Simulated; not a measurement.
# Al2Ni4O4, a composed functional: a self-consistent calculation at fixed positions

Program: an electronic-structure code (development build), plane waves with its own PAW datasets. The cell is a known structure type with other elements put in, at an estimated volume. It was generated, and needn't be a real material.

## Input

Lengths are in Å, energies in eV and positions fractional. Keys for the starting density, mixing and convergence are left out.

```yaml
crystal:
  lattice:
    - [0.0, 5.471928, 0.0]
    - [4.99544, 0.0, 0.0]
    - [2.49772, 2.735964, -4.052409]
  atoms:
    - { symbol: Al, position: [0.359, 0.109, 0.782] }
    - { symbol: Al, position: [0.641, 0.891, 0.218] }
    - { symbol: Ni, position: [0.5, 0.5, 0.0] }
    - { symbol: Ni, position: [0.0, 0.5, 0.0] }
    - { symbol: O, position: [0.834, 0.298, 0.404] }
    - { symbol: O, position: [0.262, 0.298, 0.404] }
    - { symbol: O, position: [0.166, 0.702, 0.596] }
    - { symbol: O, position: [0.738, 0.702, 0.596] }
    - { symbol: Ni, position: [0.0, 0.0, 0.5] }
    - { symbol: Ni, position: [0.0, 0.5, 0.5] }
kpoints:
  mp_grid: { grid: [4, 4, 5], shift: [0.5, 0.5, 0.0] }
magnetization:
  spin_polarized: false
scf:
  occupations: { method: gaussian, width: 0.0863 }
  lower_state_search: "off"
hamiltonian:
  pseudopotentials: { kind: paw }
  xc: { exchange: slater, correlation: pbe }
basis:
  ecutwfc: 420
```

## Result

- Free energy: -26157.4495 eV per cell, -2615.7449 eV per atom (its zero depends on the PAW datasets)
- Energy extrapolated to zero smearing: -26157.4448 eV per cell
- Valence electrons: 102
- k-points at the start of the run: 40
- Spin: not polarised

Electrons near each atom are the smooth valence density's integral over a sphere (radii in Å: Al 1.40, Ni 1.38, O 0.95). The spheres may overlap, only waves up to 11 Å⁻¹ are summed, and the values aren't ionic charges.

| Atom | Electrons |
|---|---|
| Al 1 | 1.81 |
| Al 2 | 1.81 |
| Ni 3 | 19.24 |
| Ni 4 | 19.24 |
| O 5 | 5.91 |
| O 6 | 5.91 |
| O 7 | 5.91 |
| O 8 | 5.91 |
| Ni 9 | 19.85 |
| Ni 10 | 19.85 |

Long-wave Fourier components of the smooth valence density, as its integral over the cell times exp(-iG·r), in electrons:

| h k l | d, Å | Re | Im |
|---|---|---|---|
| 1 0 0 | 4.535 | 34.1 | 0.00 |
| 1 0 1 | 4.535 | -34.1 | 0.00 |
| 0 1 0 | 4.253 | -35.0 | 0.00 |
| 0 1 1 | 4.253 | -35.0 | 0.00 |
| 0 0 1 | 4.052 | -15.8 | 0.00 |
| 2 0 1 | 2.736 | 14.2 | 0.00 |
| 1 1 0 | 2.728 | -2.41 | 0.00 |
| 1 1 2 | 2.728 | 2.40 | 0.00 |
| 1 -1 1 | 2.728 | 2.40 | 0.00 |
| 1 -1 -1 | 2.728 | -2.40 | 0.00 |
| 0 2 1 | 2.498 | 15.2 | 0.00 |
| 1 0 2 | 2.422 | 26.1 | 0.00 |
| 1 0 -1 | 2.422 | -26.1 | 0.00 |
| 0 1 2 | 2.376 | -12.5 | 0.00 |

This state isn't known to be the ground state.
